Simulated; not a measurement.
# Ni4Pd4Sr4, r2SCAN: a self-consistent calculation at fixed positions

Program: an electronic-structure code (development build), plane waves with its own PAW datasets. The cell is a known structure type with other elements put in, at an estimated volume. It was generated, and needn't be a real material.

## Input

Lengths are in Å, energies in eV and positions fractional. Keys for the starting density, mixing and convergence are left out.

```yaml
crystal:
  lattice:
    - [6.90089, 0.0, 0.0]
    - [0.0, 4.068925, 0.0]
    - [0.0, 0.0, 7.990748]
  atoms:
    - { symbol: Ni, position: [0.14035, 0.25, 0.06277] }
    - { symbol: Ni, position: [0.35965, 0.75, 0.56277] }
    - { symbol: Ni, position: [0.64035, 0.25, 0.43723] }
    - { symbol: Ni, position: [0.85965, 0.75, 0.93723] }
    - { symbol: Pd, position: [0.2651, 0.25, 0.37271] }
    - { symbol: Pd, position: [0.2349, 0.75, 0.87271] }
    - { symbol: Pd, position: [0.7651, 0.25, 0.12729] }
    - { symbol: Pd, position: [0.7349, 0.75, 0.62729] }
    - { symbol: Sr, position: [0.033, 0.25, 0.68027] }
    - { symbol: Sr, position: [0.467, 0.75, 0.18027] }
    - { symbol: Sr, position: [0.533, 0.25, 0.81973] }
    - { symbol: Sr, position: [0.967, 0.75, 0.31973] }
kpoints:
  mp_grid: { grid: [3, 5, 3], shift: [0.0, 0.5, 0.5] }
magnetization:
  spin_polarized: false
scf:
  occupations: { method: gaussian, width: 0.0142 }
  lower_state_search: "off"
hamiltonian:
  pseudopotentials: { kind: paw }
  xc: r2scan
basis:
  ecutwfc: 500
```

## Result

- Free energy: -65545.0071 eV per cell, -5462.0839 eV per atom (its zero depends on the PAW datasets)
- Energy extrapolated to zero smearing: -65545.0065 eV per cell
- Valence electrons: 184
- k-points at the start of the run: 12
- Spin: not polarised

Electrons near each atom are the smooth valence density's integral over a sphere (radii in Å: Ni 1.38, Pd 1.40, Sr 1.40). The spheres may overlap, only waves up to 11 Å⁻¹ are summed, and the values aren't ionic charges.

| Atom | Electrons |
|---|---|
| Ni 1 | 17.49 |
| Ni 2 | 17.49 |
| Ni 3 | 17.49 |
| Ni 4 | 17.49 |
| Pd 5 | 17.49 |
| Pd 6 | 17.49 |
| Pd 7 | 17.49 |
| Pd 8 | 17.49 |
| Sr 9 | 8.24 |
| Sr 10 | 8.24 |
| Sr 11 | 8.24 |
| Sr 12 | 8.24 |

Long-wave Fourier components of the smooth valence density, as its integral over the cell times exp(-iG·r), in electrons:

| h k l | d, Å | Re | Im |
|---|---|---|---|
| 1 0 1 | 5.223 | 30.1 | 0.00 |
| 1 0 -1 | 5.223 | 30.1 | 0.00 |
| 0 0 2 | 3.995 | 25.5 | 0.00 |
| 0 1 1 | 3.626 | -40.5 | 0.00 |
| 0 1 -1 | 3.626 | 40.5 | 0.00 |
| 1 0 2 | 3.458 | 16.2 | 0.00 |
| 1 0 -2 | 3.458 | -16.2 | 0.00 |
| 2 0 0 | 3.450 | -42.3 | 0.00 |
| 1 1 1 | 3.210 | -4.26 | 0.00 |
| 1 1 -1 | 3.210 | -4.26 | 0.00 |
| 1 -1 1 | 3.210 | 4.26 | 0.00 |
| 1 -1 -1 | 3.210 | 4.26 | 0.00 |
| 2 0 1 | 3.168 | -7.43 | 0.00 |
| 2 0 -1 | 3.168 | 7.43 | 0.00 |

This state isn't known to be the ground state.
